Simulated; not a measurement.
# CdGe2Te4, r2SCAN: a self-consistent calculation at fixed positions

Program: an electronic-structure code (development build), plane waves with its own PAW datasets. The cell is a known structure type with other elements put in, at an estimated volume. It was generated, and needn't be a real material.

## Input

Lengths are in Å, energies in eV and positions fractional. Keys for the starting density, mixing and convergence are left out.

```yaml
crystal:
  lattice:
    - [0.0, 6.009217, 0.0]
    - [6.009217, 0.0, 0.0]
    - [3.004608, 3.004608, -5.823802]
  atoms:
    - { symbol: Cd, position: [0.0, 0.0, 0.0] }
    - { symbol: Ge, position: [0.75, 0.25, 0.5] }
    - { symbol: Ge, position: [0.5, 0.5, 0.0] }
    - { symbol: Te, position: [0.395, 0.405, 0.73] }
    - { symbol: Te, position: [0.595, 0.125, 0.27] }
    - { symbol: Te, position: [0.875, 0.865, 0.73] }
    - { symbol: Te, position: [0.135, 0.605, 0.27] }
kpoints:
  mp_grid: { grid: [4, 4, 3], shift: [0.5, 0.5, 0.5] }
magnetization:
  spin_polarized: false
scf:
  occupations: { method: fermi_dirac }
  lower_state_search: "off"
hamiltonian:
  pseudopotentials: { kind: paw }
  xc: r2scan
basis:
  ecutwfc: 500
```

## Result

- Free energy: -44852.4444 eV per cell, -6407.4921 eV per atom (its zero depends on the PAW datasets)
- Energy extrapolated to zero smearing: -44852.3657 eV per cell
- Valence electrons: 112
- k-points at the start of the run: 24
- Spin: not polarised

Electrons near each atom are the smooth valence density's integral over a sphere (radii in Å: Cd 1.40, Ge 1.40, Te 1.40). The spheres may overlap, only waves up to 11 Å⁻¹ are summed, and the values aren't ionic charges.

| Atom | Electrons |
|---|---|
| Cd 1 | 18.84 |
| Ge 2 | 13.15 |
| Ge 3 | 13.17 |
| Te 4 | 14.25 |
| Te 5 | 14.25 |
| Te 6 | 14.25 |
| Te 7 | 14.26 |

Long-wave Fourier components of the smooth valence density, as its integral over the cell times exp(-iG·r), in electrons:

| h k l | d, Å | Re | Im |
|---|---|---|---|
| 0 0 1 | 5.824 | 10.8 | 0.00 |
| 0 1 0 | 5.340 | 1.92 | -10.8 |
| 1 0 0 | 5.340 | 1.92 | 10.8 |
| 0 1 1 | 5.340 | 1.93 | 10.8 |
| 1 0 1 | 5.340 | 1.92 | -10.8 |
| 1 1 1 | 4.249 | 16.3 | 0.00 |
| 1 -1 0 | 4.249 | 16.3 | 0.00 |
| 1 1 0 | 3.433 | 35.2 | 41.2 |
| 1 1 2 | 3.433 | 35.2 | -41.2 |
| 1 -1 1 | 3.433 | 35.2 | 41.2 |
| 1 -1 -1 | 3.433 | 35.2 | -41.2 |
| 0 1 -1 | 3.261 | 7.26 | 10.7 |
| 1 0 -1 | 3.261 | 7.26 | -10.7 |
| 0 1 2 | 3.261 | 7.26 | -10.7 |

This state isn't known to be the ground state.
